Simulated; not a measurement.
# Sb2Yb2O2, PBE +U: a self-consistent calculation at fixed positions

Program: an electronic-structure code (development build), plane waves with its own PAW datasets. The cell is a known structure type with other elements put in, at an estimated volume. It was generated, and needn't be a real material.

## Input

Lengths are in Å, energies in eV and positions fractional. Keys for the starting density, mixing and convergence are left out.

```yaml
crystal:
  lattice:
    - [3.69209, 0.0, 0.0]
    - [0.0, 3.69209, 0.0]
    - [0.0, 0.0, 8.105683]
  atoms:
    - { symbol: Sb, position: [0.0, 0.5, 0.67] }
    - { symbol: Sb, position: [0.5, 0.0, 0.33] }
    - { symbol: Yb, position: [0.0, 0.5, 0.133], spin: 1.0 }
    - { symbol: Yb, position: [0.5, 0.0, 0.867], spin: -1.0 }
    - { symbol: O, position: [0.0, 0.0, 0.0] }
    - { symbol: O, position: [0.5, 0.5, 0.0] }
kpoints:
  mp_grid: { grid: [5, 5, 3], shift: [0.0, 0.0, 0.0] }
magnetization:
  spin_polarized: true
scf:
  occupations: { method: fermi_dirac }
hamiltonian:
  pseudopotentials: { kind: paw }
  xc: pbe
  hubbard:
    projectors: all-electron-ortho-atomic
    sites: [{ species: Yb, l: f, u_eff: 3.72 }]
    double_counting: amf
basis:
  ecutwfc: 420
```

## Result

- Free energy: -41698.7678 eV per cell, -6949.7946 eV per atom (its zero depends on the PAW datasets)
- Energy extrapolated to zero smearing: -41698.6998 eV per cell
- Valence electrons: 90
- k-points at the start of the run: 38 (the crystal's symmetry wasn't imposed)
- Spin: collinear
- Total spin moment of the cell: about 0.0 μB

Electrons near each atom are the smooth valence density's integral over a sphere (radii in Å: Sb 1.40, Yb 1.40, O 0.95). The spheres may overlap, only waves up to 11 Å⁻¹ are summed, and the values aren't ionic charges. The spin moments are the program's own, from other spheres that don't overlap.

| Atom | Electrons | Spin moment, μB |
|---|---|---|
| Sb 1 | 13.07 | -0.03 |
| Sb 2 | 13.07 | 0.03 |
| Yb 3 | 22.39 | 0.93 |
| Yb 4 | 22.39 | -0.93 |
| O 5 | 5.84 | 0.00 |
| O 6 | 5.84 | 0.00 |

Long-wave Fourier components of the smooth valence density, as its integral over the cell times exp(-iG·r), in electrons:

| h k l | d, Å | Re | Im |
|---|---|---|---|
| 0 0 1 | 8.106 | 28.4 | 0.00 |
| 0 0 2 | 4.053 | -5.15 | 0.00 |
| 0 1 1 | 3.360 | 0.00 | 8.81 |
| 0 1 -1 | 3.360 | 0.00 | -8.81 |
| 1 0 1 | 3.360 | 0.00 | -8.81 |
| 1 0 -1 | 3.360 | 0.00 | 8.81 |
| 0 1 2 | 2.729 | 0.00 | 44.3 |
| 0 1 -2 | 2.729 | 0.00 | -44.3 |
| 1 0 2 | 2.729 | 0.00 | -44.3 |
| 1 0 -2 | 2.729 | 0.00 | 44.3 |
| 0 0 3 | 2.702 | 0.07 | 0.00 |
| 1 1 0 | 2.611 | -36.9 | 0.00 |
| 1 -1 0 | 2.611 | -36.9 | 0.00 |
| 1 1 1 | 2.485 | -4.21 | 0.00 |

This state isn't known to be the ground state.
